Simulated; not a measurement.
# Tb2O4, PBE +U: a self-consistent calculation at fixed positions

Program: an electronic-structure code (development build), plane waves with its own PAW datasets. The cell is a known structure type with other elements put in, at an estimated volume. It was generated, and needn't be a real material.

## Input

Lengths are in Å, energies in eV and positions fractional. Keys for the starting density, mixing and convergence are left out.

```yaml
crystal:
  lattice:
    - [2.63597179, 2.63597179, 0.0]
    - [-2.63597179, 2.63597179, 0.0]
    - [0.0, 0.0, 5.27194358]
  atoms:
    - { symbol: Tb, position: [0.0, 0.0, 0.0], spin: 7.0 }
    - { symbol: Tb, position: [0.5, 0.5, 0.5], spin: -7.0 }
    - { symbol: O, position: [0.5, 0.0, 0.25] }
    - { symbol: O, position: [0.0, 0.5, 0.75] }
    - { symbol: O, position: [0.5, 0.0, 0.75] }
    - { symbol: O, position: [0.0, 0.5, 0.25] }
kpoints:
  mp_grid: { grid: [5, 5, 4], shift: [0.0, 0.0, 0.5] }
magnetization:
  spin_polarized: true
scf:
  occupations: { method: gaussian, width: 0.0605 }
hamiltonian:
  pseudopotentials: { kind: paw }
  xc: pbe
  hubbard:
    projectors: all-electron-ortho-atomic
    sites: [{ species: Tb, l: f, u_eff: 5.71 }]
basis:
  ecutwfc: 420
```

## Result

- Free energy: -22162.2339 eV per cell, -3693.7057 eV per atom (its zero depends on the PAW datasets)
- Energy extrapolated to zero smearing: -22162.2284 eV per cell
- Valence electrons: 62
- k-points at the start of the run: 12
- Spin: collinear
- Total spin moment of the cell: about 0.0 μB

Electrons near each atom are the smooth valence density's integral over a sphere (radii in Å: Tb 1.40, O 0.95). The spheres may overlap, only waves up to 11 Å⁻¹ are summed, and the values aren't ionic charges. The spin moments are the program's own, from other spheres that don't overlap.

| Atom | Electrons | Spin moment, μB |
|---|---|---|
| Tb 1 | 16.89 | 6.28 |
| Tb 2 | 16.89 | -6.28 |
| O 3 | 5.70 | 0.00 |
| O 4 | 5.70 | 0.00 |
| O 5 | 5.70 | 0.00 |
| O 6 | 5.70 | 0.00 |

Long-wave Fourier components of the smooth valence density, as its integral over the cell times exp(-iG·r), in electrons:

| h k l | d, Å | Re | Im |
|---|---|---|---|
| 0 1 1 | 3.044 | 23.1 | 0.00 |
| 0 1 -1 | 3.044 | 23.1 | 0.00 |
| 1 0 1 | 3.044 | 23.1 | 0.00 |
| 1 0 -1 | 3.044 | 23.1 | 0.00 |
| 0 0 2 | 2.636 | 3.90 | 0.00 |
| 1 1 0 | 2.636 | 3.89 | 0.00 |
| 1 -1 0 | 2.636 | 3.89 | 0.00 |
| 0 2 0 | 1.864 | 24.4 | 0.00 |
| 1 1 2 | 1.864 | 24.4 | 0.00 |
| 1 1 -2 | 1.864 | 24.4 | 0.00 |
| 1 -1 2 | 1.864 | 24.4 | 0.00 |
| 1 -1 -2 | 1.864 | 24.4 | 0.00 |
| 2 0 0 | 1.864 | 24.4 | 0.00 |
| 0 1 3 | 1.590 | 10.2 | 0.00 |

This state isn't known to be the ground state. An open f shell has many self-consistent states, and a run often ends in a higher one.
